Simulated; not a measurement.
# LaO6C3H3, PBE: a self-consistent calculation at fixed positions

Program: an electronic-structure code (development build), plane waves with its own PAW datasets. The cell is a known structure type with other elements put in, then strained and with its atoms displaced. It was generated, and needn't be a real material.

## Input

Lengths are in Å, energies in eV and positions fractional. Keys for the starting density, mixing and convergence are left out.

```yaml
crystal:
  lattice:
    - [5.432822, 3.141057, 1.383189]
    - [-5.432479, 3.133488, 1.398886]
    - [-0.006384, -6.276951, 1.396475]
  atoms:
    - { symbol: La, position: [0.15392, 0.155414, 0.1526] }
    - { symbol: O, position: [0.73582, 0.48257, 0.740928] }
    - { symbol: O, position: [0.743602, 0.744422, 0.486882] }
    - { symbol: O, position: [0.485085, 0.739949, 0.743975] }
    - { symbol: O, position: [0.034325, 0.44031, 0.035346] }
    - { symbol: O, position: [0.040927, 0.040049, 0.447051] }
    - { symbol: O, position: [0.443086, 0.03635, 0.038478] }
    - { symbol: C, position: [0.769671, 0.313837, 0.775577] }
    - { symbol: C, position: [0.773345, 0.773351, 0.309877] }
    - { symbol: C, position: [0.310047, 0.769394, 0.767543] }
    - { symbol: H, position: [0.556836, 0.048382, 0.559372] }
    - { symbol: H, position: [0.558464, 0.555859, 0.047329] }
    - { symbol: H, position: [0.049944, 0.562092, 0.561715] }
kpoints:
  mp_grid: { grid: [5, 5, 5], shift: [0.5, 0.5, 0.5] }
magnetization:
  spin_polarized: false
scf:
  occupations: { method: fermi_dirac }
  lower_state_search: "off"
hamiltonian:
  pseudopotentials: { kind: paw }
  xc: pbe
basis:
  ecutwfc: 420
```

## Result

- Free energy: -10458.7532 eV per cell, -804.5195 eV per atom (its zero depends on the PAW datasets)
- Energy extrapolated to zero smearing: -10458.7532 eV per cell
- Valence electrons: 62
- k-points at the start of the run: 63
- Spin: not polarised

Electrons near each atom are the smooth valence density's integral over a sphere (radii in Å: La 1.40, O 0.95, C 1.06, H 0.66). The spheres may overlap, only waves up to 11 Å⁻¹ are summed, and the values aren't ionic charges.

| Atom | Electrons |
|---|---|
| La 1 | 8.05 |
| O 2 | 5.94 |
| O 3 | 5.91 |
| O 4 | 5.95 |
| O 5 | 5.98 |
| O 6 | 5.97 |
| O 7 | 5.93 |
| C 8 | 5.64 |
| C 9 | 5.56 |
| C 10 | 5.58 |
| H 11 | 0.98 |
| H 12 | 0.99 |
| H 13 | 1.02 |

Long-wave Fourier components of the smooth valence density, as its integral over the cell times exp(-iG·r), in electrons:

| h k l | d, Å | Re | Im |
|---|---|---|---|
| 1 0 -1 | 5.438 | 5.12 | 0.33 |
| 1 -1 0 | 5.433 | 5.36 | -0.02 |
| 0 1 -1 | 5.431 | 5.06 | 0.00 |
| 0 1 0 | 3.821 | 1.69 | 3.75 |
| 0 0 1 | 3.821 | 1.78 | 4.21 |
| 1 0 0 | 3.815 | 1.58 | 3.92 |
| 2 -1 -1 | 3.139 | -9.40 | -2.17 |
| 1 1 -2 | 3.138 | -9.90 | 1.68 |
| 1 -2 1 | 3.135 | -9.67 | 2.20 |
| 1 -1 -1 | 3.130 | -13.2 | 10.9 |
| 1 1 -1 | 3.123 | -13.1 | -11.7 |
| 1 -1 1 | 3.121 | -13.1 | -10.7 |
| 2 0 -2 | 2.719 | 13.6 | 0.22 |
| 2 -2 0 | 2.716 | 13.6 | 0.03 |

This state isn't known to be the ground state.
